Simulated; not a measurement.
# Si2Mo10B4, r2SCAN: a self-consistent calculation at fixed positions

Program: an electronic-structure code (development build), plane waves with its own PAW datasets. The cell is strained, with displaced atoms. It was generated, and needn't be a real material.

## Input

Lengths are in Å, energies in eV and positions fractional. Keys for the starting density, mixing and convergence are left out.

```yaml
crystal:
  lattice:
    - [0.000987, 5.927022, 0.012609]
    - [5.944275, 0.000987, -0.007082]
    - [2.979128, 2.952437, -5.44099]
  atoms:
    - { symbol: Si, position: [0.247284, 0.247519, 0.510121] }
    - { symbol: Si, position: [0.743692, 0.748753, 0.511933] }
    - { symbol: Mo, position: [0.800588, 0.285416, 0.714808] }
    - { symbol: Mo, position: [0.301899, 0.486085, 0.710292] }
    - { symbol: Mo, position: [0.492265, 0.990064, 0.701442] }
    - { symbol: Mo, position: [0.98333, 0.818822, 0.70262] }
    - { symbol: Mo, position: [0.713911, 0.526027, 0.276642] }
    - { symbol: Mo, position: [0.218764, 0.696004, 0.277688] }
    - { symbol: Mo, position: [0.018549, 0.196925, 0.277608] }
    - { symbol: Mo, position: [0.52018, 0.031459, 0.27622] }
    - { symbol: Mo, position: [0.989267, 0.005581, 0.999137] }
    - { symbol: Mo, position: [0.501412, 0.509506, 0.99791] }
    - { symbol: B, position: [0.855018, 0.388871, 0.009123] }
    - { symbol: B, position: [0.38027, 0.129519, 0.006345] }
    - { symbol: B, position: [0.12064, 0.625519, 0.00341] }
    - { symbol: B, position: [0.633017, 0.885183, 0.998571] }
kpoints:
  mp_grid: { grid: [4, 4, 4], shift: [0.0, 0.0, 0.0] }
magnetization:
  spin_polarized: false
scf:
  occupations: { method: fermi_dirac }
  lower_state_search: "off"
hamiltonian:
  pseudopotentials: { kind: paw }
  xc: r2scan
basis:
  ecutwfc: 500
```

## Result

- Free energy: -51585.8096 eV per cell, -3224.1131 eV per atom (its zero depends on the PAW datasets)
- Energy extrapolated to zero smearing: -51585.6660 eV per cell
- Valence electrons: 160
- k-points at the start of the run: 36
- Spin: not polarised

Electrons near each atom are the smooth valence density's integral over a sphere (radii in Å: Si 1.40, Mo 1.40, B 1.15). The spheres may overlap, only waves up to 11 Å⁻¹ are summed, and the values aren't ionic charges.

| Atom | Electrons |
|---|---|
| Si 1 | 4.41 |
| Si 2 | 4.31 |
| Mo 3 | 13.12 |
| Mo 4 | 12.98 |
| Mo 5 | 13.06 |
| Mo 6 | 13.07 |
| Mo 7 | 13.12 |
| Mo 8 | 13.02 |
| Mo 9 | 13.07 |
| Mo 10 | 13.13 |
| Mo 11 | 13.22 |
| Mo 12 | 13.26 |
| B 13 | 3.24 |
| B 14 | 3.20 |
| B 15 | 3.19 |
| B 16 | 3.34 |

Long-wave Fourier components of the smooth valence density, as its integral over the cell times exp(-iG·r), in electrons:

| h k l | d, Å | Re | Im |
|---|---|---|---|
| 0 0 1 | 5.444 | 6.96 | -0.68 |
| 0 1 1 | 5.223 | -0.83 | 1.87 |
| 1 0 0 | 5.215 | -0.70 | 1.96 |
| 0 1 0 | 5.212 | 2.11 | -1.18 |
| 1 0 1 | 5.196 | -0.66 | 1.54 |
| 1 1 1 | 4.198 | -4.49 | 0.76 |
| 1 -1 0 | 4.196 | -2.47 | 3.34 |
| 1 -1 -1 | 3.331 | 16.2 | -0.70 |
| 1 1 0 | 3.326 | 16.3 | 1.13 |
| 1 1 2 | 3.322 | 15.1 | 0.62 |
| 1 -1 1 | 3.316 | 13.7 | 2.19 |
| 1 0 -1 | 3.101 | 0.51 | 0.94 |
| 0 1 2 | 3.101 | -0.06 | -0.24 |
| 0 1 -1 | 3.094 | -1.56 | -1.65 |

This state isn't known to be the ground state.
